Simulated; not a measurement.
# Ag3Bi, PBE: a self-consistent calculation at fixed positions

Program: an electronic-structure code (development build), plane waves with its own PAW datasets. The cell is a known structure type with other elements put in, at an estimated volume. It was generated, and needn't be a real material.

## Input

Lengths are in Å, energies in eV and positions fractional. Keys for the starting density, mixing and convergence are left out.

```yaml
crystal:
  lattice:
    - [4.171808, 0.0, 0.0]
    - [0.0, 4.171808, 0.0]
    - [0.0, 0.0, 4.171808]
  atoms:
    - { symbol: Ag, position: [0.0, 0.5, 0.5] }
    - { symbol: Ag, position: [0.5, 0.0, 0.5] }
    - { symbol: Ag, position: [0.5, 0.5, 0.0] }
    - { symbol: Bi, position: [0.0, 0.0, 0.0] }
kpoints:
  mp_grid: { grid: [4, 4, 4], shift: [0.5, 0.5, 0.5] }
magnetization:
  spin_polarized: false
scf:
  occupations: { method: fermi_dirac, width: 0.0379 }
  lower_state_search: "off"
hamiltonian:
  pseudopotentials: { kind: paw }
  xc: pbe
basis:
  ecutwfc: 420
```

## Result

- Free energy: -35167.3579 eV per cell, -8791.8395 eV per atom (its zero depends on the PAW datasets)
- Energy extrapolated to zero smearing: -35167.3488 eV per cell
- Valence electrons: 72
- k-points at the start of the run: 4
- Spin: not polarised

Electrons near each atom are the smooth valence density's integral over a sphere (radii in Å: Ag 1.40, Bi 1.40). The spheres may overlap, only waves up to 11 Å⁻¹ are summed, and the values aren't ionic charges.

| Atom | Electrons |
|---|---|
| Ag 1 | 18.17 |
| Ag 2 | 18.17 |
| Ag 3 | 18.17 |
| Bi 4 | 12.97 |

Long-wave Fourier components of the smooth valence density, as its integral over the cell times exp(-iG·r), in electrons:

| h k l | d, Å | Re | Im |
|---|---|---|---|
| 0 0 1 | 4.172 | -4.79 | 0.00 |
| 0 1 0 | 4.172 | -4.79 | 0.00 |
| 1 0 0 | 4.172 | -4.79 | 0.00 |
| 0 1 1 | 2.950 | -4.70 | 0.00 |
| 0 1 -1 | 2.950 | -4.70 | 0.00 |
| 1 0 1 | 2.950 | -4.70 | 0.00 |
| 1 0 -1 | 2.950 | -4.70 | 0.00 |
| 1 1 0 | 2.950 | -4.70 | 0.00 |
| 1 -1 0 | 2.950 | -4.70 | 0.00 |
| 1 1 1 | 2.409 | 37.2 | 0.00 |
| 1 1 -1 | 2.409 | 37.2 | 0.00 |
| 1 -1 1 | 2.409 | 37.2 | 0.00 |
| 1 -1 -1 | 2.409 | 37.2 | 0.00 |
| 0 0 2 | 2.086 | 31.2 | 0.00 |

This state isn't known to be the ground state.
